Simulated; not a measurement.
# PbS, a composed functional: a self-consistent calculation at fixed positions

Program: an electronic-structure code (development build), plane waves with its own PAW datasets. The cell matches entry 9013403 of the Crystallography Open Database, at 1.018 times its volume per atom.

## Input

Lengths are in Å, energies in eV and positions fractional. Keys for the starting density, mixing and convergence are left out.

```yaml
crystal:
  lattice:
    - [0.0, 2.983088, 2.983088]
    - [2.983088, 0.0, 2.983088]
    - [2.983088, 2.983088, 0.0]
  atoms:
    - { symbol: Pb, position: [0.0, 0.0, 0.0] }
    - { symbol: S, position: [0.5, 0.5, 0.5] }
kpoints:
  mp_grid: { grid: [5, 5, 5], shift: [0.0, 0.0, 0.0] }
magnetization:
  spin_polarized: false
scf:
  occupations: { method: fermi_dirac, width: 0.0156 }
  lower_state_search: "off"
hamiltonian:
  pseudopotentials: { kind: paw }
  xc: { exchange: rpw86, correlation: lyp }
basis:
  ecutwfc: 420
```

## Result

- Free energy: -12893.7837 eV per cell, -6446.8919 eV per atom (its zero depends on the PAW datasets)
- Energy extrapolated to zero smearing: -12893.7837 eV per cell
- Valence electrons: 20
- k-points at the start of the run: 10
- Spin: not polarised

Electrons near each atom are the smooth valence density's integral over a sphere (radii in Å: Pb 1.40, S 1.32). The spheres may overlap, only waves up to 11 Å⁻¹ are summed, and the values aren't ionic charges.

| Atom | Electrons |
|---|---|
| Pb 1 | 11.86 |
| S 2 | 5.29 |

Long-wave Fourier components of the smooth valence density, as its integral over the cell times exp(-iG·r), in electrons:

| h k l | d, Å | Re | Im |
|---|---|---|---|
| 0 0 1 | 3.445 | 5.14 | 0.00 |
| 0 1 0 | 3.445 | 5.14 | 0.00 |
| 1 0 0 | 3.445 | 5.14 | 0.00 |
| 1 1 1 | 3.445 | 5.14 | 0.00 |
| 0 1 1 | 2.983 | 10.1 | 0.00 |
| 1 0 1 | 2.983 | 10.1 | 0.00 |
| 1 1 0 | 2.983 | 10.1 | 0.00 |
| 0 1 -1 | 2.109 | 5.69 | 0.00 |
| 1 0 -1 | 2.109 | 5.69 | 0.00 |
| 1 1 2 | 2.109 | 5.69 | 0.00 |
| 1 2 1 | 2.109 | 5.69 | 0.00 |
| 1 -1 0 | 2.109 | 5.69 | 0.00 |
| 2 1 1 | 2.109 | 5.69 | 0.00 |
| 0 1 2 | 1.799 | 3.07 | 0.00 |

This state isn't known to be the ground state.
